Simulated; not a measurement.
# Dy4Sb8Ni4, a composed functional: a self-consistent calculation at fixed positions

Program: an electronic-structure code (development build), plane waves with its own PAW datasets. The cell is a known structure type with other elements put in, then strained and with its atoms displaced. It was generated, and needn't be a real material.

## Input

Lengths are in Å, energies in eV and positions fractional. Keys for the starting density, mixing and convergence are left out.

```yaml
crystal:
  lattice:
    - [0.211908, 9.370506, -0.062139]
    - [4.43186, 0.099886, -0.033326]
    - [2.384673, 4.790381, -8.40313]
  atoms:
    - { symbol: Dy, position: [0.698935, 0.259214, 0.587105] }
    - { symbol: Dy, position: [0.349532, 0.753727, 0.399004] }
    - { symbol: Dy, position: [0.294703, 0.972964, 0.999728] }
    - { symbol: Dy, position: [0.705769, 0.984398, 0.00643] }
    - { symbol: Sb, position: [0.903983, 0.391104, 0.197258] }
    - { symbol: Sb, position: [0.086793, 0.565542, 0.819246] }
    - { symbol: Sb, position: [0.583465, 0.55108, 0.846903] }
    - { symbol: Sb, position: [0.425819, 0.41096, 0.159496] }
    - { symbol: Sb, position: [0.360307, 0.17397, 0.587565] }
    - { symbol: Sb, position: [0.004211, 0.222859, 0.651704] }
    - { symbol: Sb, position: [0.633513, 0.760296, 0.384823] }
    - { symbol: Sb, position: [0.942471, 0.848261, 0.369483] }
    - { symbol: Ni, position: [0.546614, 0.252361, 0.323208] }
    - { symbol: Ni, position: [0.082521, 0.360006, 0.32811] }
    - { symbol: Ni, position: [0.422286, 0.65117, 0.679954] }
    - { symbol: Ni, position: [0.871974, 0.668319, 0.697749] }
kpoints:
  mp_grid: { grid: [3, 4, 2], shift: [0.5, 0.5, 0.5] }
magnetization:
  spin_polarized: false
scf:
  occupations: { method: fermi_dirac }
  lower_state_search: standard
hamiltonian:
  pseudopotentials: { kind: paw }
  xc: { exchange: r2scan, correlation: pbesol }
basis:
  ecutwfc: 500
```

## Result

- Free energy: -117969.2674 eV per cell, -7373.0792 eV per atom (its zero depends on the PAW datasets)
- Energy extrapolated to zero smearing: -117968.6044 eV per cell
- Valence electrons: 272
- k-points at the start of the run: 12
- Spin: not polarised

Electrons near each atom are the smooth valence density's integral over a sphere (radii in Å: Dy 1.40, Sb 1.40, Ni 1.38). The spheres may overlap, only waves up to 11 Å⁻¹ are summed, and the values aren't ionic charges.

| Atom | Electrons |
|---|---|
| Dy 1 | 18.00 |
| Dy 2 | 18.19 |
| Dy 3 | 17.75 |
| Dy 4 | 17.83 |
| Sb 5 | 13.23 |
| Sb 6 | 13.08 |
| Sb 7 | 13.49 |
| Sb 8 | 13.49 |
| Sb 9 | 13.51 |
| Sb 10 | 13.33 |
| Sb 11 | 13.58 |
| Sb 12 | 13.39 |
| Ni 13 | 18.36 |
| Ni 14 | 17.72 |
| Ni 15 | 17.83 |
| Ni 16 | 17.96 |

Long-wave Fourier components of the smooth valence density, as its integral over the cell times exp(-iG·r), in electrons:

| h k l | d, Å | Re | Im |
|---|---|---|---|
| 0 0 1 | 8.354 | -36.5 | -2.40 |
| 1 0 1 | 8.213 | -6.40 | 3.32 |
| 1 0 0 | 8.124 | -24.1 | 8.87 |
| 1 0 2 | 4.814 | -18.9 | -4.27 |
| 1 0 -1 | 4.760 | 5.39 | -8.40 |
| 2 0 1 | 4.681 | -29.4 | -24.2 |
| 0 1 1 | 4.296 | -8.76 | -4.25 |
| 0 1 0 | 4.265 | -22.0 | -2.95 |
| 0 0 2 | 4.177 | -20.7 | 7.42 |
| 2 0 2 | 4.106 | -7.89 | 10.4 |
| 1 1 1 | 4.074 | 2.15 | 8.98 |
| 2 0 0 | 4.062 | 23.5 | 18.2 |
| 1 -1 0 | 3.935 | -13.0 | 6.55 |
| 1 1 2 | 3.690 | 0.42 | -11.5 |

This state isn't known to be the ground state.
